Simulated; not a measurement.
# S8Cr5Sc, r2SCAN: a self-consistent calculation at fixed positions

Program: an electronic-structure code (development build), plane waves with its own PAW datasets. The cell is a known structure type with other elements put in, then strained and with its atoms displaced. It was generated, and needn't be a real material.

## Input

Lengths are in Å, energies in eV and positions fractional. Keys for the starting density, mixing and convergence are left out.

```yaml
crystal:
  lattice:
    - [-0.008178, 3.351959, -0.076578]
    - [8.560252, -1.697127, 0.049556]
    - [2.094642, 0.181582, -8.574266]
  atoms:
    - { symbol: S, position: [0.177335, 0.484187, 0.863432] }
    - { symbol: S, position: [0.832799, 0.554762, 0.154529] }
    - { symbol: Cr, position: [0.055115, 0.988687, 0.995714] }
    - { symbol: Cr, position: [0.274723, 0.597572, 0.325897] }
    - { symbol: Cr, position: [0.760839, 0.397274, 0.654188] }
    - { symbol: S, position: [0.593175, 0.143808, 0.82361] }
    - { symbol: S, position: [0.433024, 0.852336, 0.146579] }
    - { symbol: Cr, position: [0.357429, 0.689185, 0.962569] }
    - { symbol: Cr, position: [0.710083, 0.333975, 0.02452] }
    - { symbol: Sc, position: [0.486231, 0.00467, 0.489967] }
    - { symbol: S, position: [0.183019, 0.330037, 0.498475] }
    - { symbol: S, position: [0.867154, 0.644379, 0.479521] }
    - { symbol: S, position: [0.163266, 0.181221, 0.158244] }
    - { symbol: S, position: [0.874974, 0.795171, 0.851436] }
kpoints:
  mp_grid: { grid: [6, 2, 2], shift: [0.5, 0.0, 0.5] }
magnetization:
  spin_polarized: false
scf:
  occupations: { method: fermi_dirac }
  lower_state_search: "off"
hamiltonian:
  pseudopotentials: { kind: paw }
  xc: r2scan
basis:
  ecutwfc: 500
```

## Result

- Free energy: -26303.2715 eV per cell, -1878.8051 eV per atom (its zero depends on the PAW datasets)
- Energy extrapolated to zero smearing: -26302.9601 eV per cell
- Valence electrons: 129
- k-points at the start of the run: 12
- Spin: not polarised

Electrons near each atom are the smooth valence density's integral over a sphere (radii in Å: S 1.32, Cr 1.40, Sc 1.40). The spheres may overlap, only waves up to 11 Å⁻¹ are summed, and the values aren't ionic charges.

| Atom | Electrons |
|---|---|
| S 1 | 5.70 |
| S 2 | 5.63 |
| Cr 3 | 13.72 |
| Cr 4 | 13.95 |
| Cr 5 | 13.56 |
| S 6 | 5.43 |
| S 7 | 5.61 |
| Cr 8 | 14.55 |
| Cr 9 | 13.79 |
| Sc 10 | 9.10 |
| S 11 | 5.44 |
| S 12 | 5.61 |
| S 13 | 5.49 |
| S 14 | 5.94 |

Long-wave Fourier components of the smooth valence density, as its integral over the cell times exp(-iG·r), in electrons:

| h k l | d, Å | Re | Im |
|---|---|---|---|
| 0 0 1 | 8.570 | 23.3 | -0.85 |
| 0 1 0 | 8.314 | -15.8 | 2.27 |
| 0 1 1 | 6.828 | 17.4 | 5.82 |
| 0 1 -1 | 5.367 | -1.65 | 3.88 |
| 0 0 2 | 4.285 | 28.8 | 2.82 |
| 0 1 2 | 4.239 | -6.93 | 0.23 |
| 0 2 0 | 4.157 | 7.87 | 0.13 |
| 0 2 1 | 4.144 | -26.2 | 0.68 |
| 0 1 -2 | 3.488 | 30.1 | -0.67 |
| 0 2 -1 | 3.435 | 4.35 | 4.31 |
| 0 2 2 | 3.414 | 23.6 | 6.98 |
| 1 -1 0 | 3.293 | -19.3 | -3.01 |
| 1 0 0 | 3.274 | -1.86 | -2.67 |
| 1 0 1 | 3.155 | -9.67 | -0.61 |

This state isn't known to be the ground state.
